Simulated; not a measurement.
# LaN, r2SCAN0: a self-consistent calculation at fixed positions

Program: an electronic-structure code (development build), plane waves with its own PAW datasets. The cell is a known structure type with other elements put in, at an estimated volume. It was generated, and needn't be a real material.

## Input

Lengths are in Å, energies in eV and positions fractional. Keys for the starting density, mixing and convergence are left out.

```yaml
crystal:
  lattice:
    - [0.0, 2.729586, 2.729586]
    - [2.729586, 0.0, 2.729586]
    - [2.729586, 2.729586, 0.0]
  atoms:
    - { symbol: La, position: [0.0, 0.0, 0.0] }
    - { symbol: "N", position: [0.5, 0.5, 0.5] }
kpoints:
  mp_grid: { grid: [3, 3, 3], shift: [0, 0, 0] }
magnetization:
  spin_polarized: false
scf:
  occupations: { method: fermi_dirac, width: 0.0703 }
hamiltonian:
  pseudopotentials: { kind: paw }
  xc: r2scan0
basis:
  ecutwfc: 500
```

## Result

The hybrid ran on the mesh above. Its free energy and density were then corrected to a 6×6×6 mesh, by adding the change that an r2SCAN run showed between the two meshes.

- Free energy: -6651.9963 eV per cell, -3325.9981 eV per atom (its zero depends on the PAW datasets)
- Valence electrons: 16
- k-points at the start of the run: 4
- Spin: not polarised

Electrons near each atom are the smooth valence density's integral over a sphere (radii in Å: La 1.40, N 1.02). The spheres may overlap, only waves up to 11 Å⁻¹ are summed, and the values aren't ionic charges.

| Atom | Electrons |
|---|---|
| La 1 | 8.10 |
| N 2 | 4.71 |

Long-wave Fourier components of the smooth valence density, as its integral over the cell times exp(-iG·r), in electrons:

| h k l | d, Å | Re | Im |
|---|---|---|---|
| 0 0 1 | 3.152 | 0.60 | 0.00 |
| 0 1 0 | 3.152 | 0.60 | 0.00 |
| 1 0 0 | 3.152 | 0.60 | 0.00 |
| 1 1 1 | 3.152 | 0.60 | 0.00 |
| 0 1 1 | 2.730 | 6.63 | 0.00 |
| 1 0 1 | 2.730 | 6.63 | 0.00 |
| 1 1 0 | 2.730 | 6.63 | 0.00 |
| 0 1 -1 | 1.930 | 3.01 | 0.00 |
| 1 0 -1 | 1.930 | 3.01 | 0.00 |
| 1 1 2 | 1.930 | 3.01 | 0.00 |
| 1 2 1 | 1.930 | 3.01 | 0.00 |
| 1 -1 0 | 1.930 | 3.01 | 0.00 |
| 2 1 1 | 1.930 | 3.01 | 0.00 |
| 1 1 -1 | 1.646 | -0.73 | 0.00 |

This state isn't known to be the ground state.
